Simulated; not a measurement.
# BiAgCs2Br6, r2SCAN: a self-consistent calculation at fixed positions

Program: an electronic-structure code (development build), plane waves with its own PAW datasets. The cell is strained, with displaced atoms. It was generated, and needn't be a real material.

## Input

Lengths are in Å, energies in eV and positions fractional. Keys for the starting density, mixing and convergence are left out.

```yaml
crystal:
  lattice:
    - [-0.079135, 5.65379, 5.512752]
    - [5.332517, -0.004047, 5.437664]
    - [5.543863, 5.790048, -0.215392]
  atoms:
    - { symbol: Bi, position: [0.951183, 0.044361, 0.011679] }
    - { symbol: Ag, position: [0.547052, 0.520578, 0.471804] }
    - { symbol: Cs, position: [0.262492, 0.262851, 0.265602] }
    - { symbol: Cs, position: [0.731617, 0.771498, 0.724048] }
    - { symbol: Br, position: [0.256133, 0.73814, 0.252324] }
    - { symbol: Br, position: [0.297882, 0.745346, 0.738076] }
    - { symbol: Br, position: [0.737379, 0.261217, 0.731402] }
    - { symbol: Br, position: [0.726682, 0.269791, 0.261241] }
    - { symbol: Br, position: [0.197146, 0.305354, 0.747904] }
    - { symbol: Br, position: [0.750742, 0.744522, 0.238732] }
kpoints:
  mp_grid: { grid: [3, 3, 3], shift: [0.5, 0.5, 0.5] }
magnetization:
  spin_polarized: false
scf:
  occupations: { method: gaussian, width: 0.2731 }
  lower_state_search: "off"
hamiltonian:
  pseudopotentials: { kind: paw }
  xc: r2scan
basis:
  ecutwfc: 500
```

## Result

- Free energy: -48155.9804 eV per cell, -4815.5980 eV per atom (its zero depends on the PAW datasets)
- Energy extrapolated to zero smearing: -48155.9804 eV per cell
- Valence electrons: 94
- k-points at the start of the run: 14
- Spin: not polarised

Electrons near each atom are the smooth valence density's integral over a sphere (radii in Å: Bi 1.40, Ag 1.40, Cs 1.40, Br 1.40). The spheres may overlap, only waves up to 11 Å⁻¹ are summed, and the values aren't ionic charges.

| Atom | Electrons |
|---|---|
| Bi 1 | 12.59 |
| Ag 2 | 18.11 |
| Cs 3 | 6.67 |
| Cs 4 | 6.68 |
| Br 5 | 6.07 |
| Br 6 | 6.11 |
| Br 7 | 6.13 |
| Br 8 | 6.20 |
| Br 9 | 6.08 |
| Br 10 | 6.22 |

Long-wave Fourier components of the smooth valence density, as its integral over the cell times exp(-iG·r), in electrons:

| h k l | d, Å | Re | Im |
|---|---|---|---|
| 0 0 1 | 6.676 | -7.45 | -3.93 |
| 1 0 0 | 6.467 | -7.10 | 9.00 |
| 0 1 0 | 6.341 | -8.52 | -0.68 |
| 1 1 1 | 6.338 | -1.77 | 3.31 |
| 1 0 1 | 5.721 | 26.6 | 0.80 |
| 1 1 0 | 5.576 | 25.4 | -6.61 |
| 0 1 1 | 5.471 | 26.0 | -2.51 |
| 0 1 -1 | 4.042 | 24.7 | -6.16 |
| 1 0 -1 | 4.011 | 23.7 | -3.87 |
| 1 1 2 | 4.000 | 24.9 | -1.70 |
| 2 1 1 | 3.946 | 22.1 | -9.67 |
| 1 -1 0 | 3.910 | 22.5 | 6.71 |
| 1 2 1 | 3.807 | 23.2 | -6.97 |
| 1 0 2 | 3.491 | -1.10 | 0.79 |

This state isn't known to be the ground state.
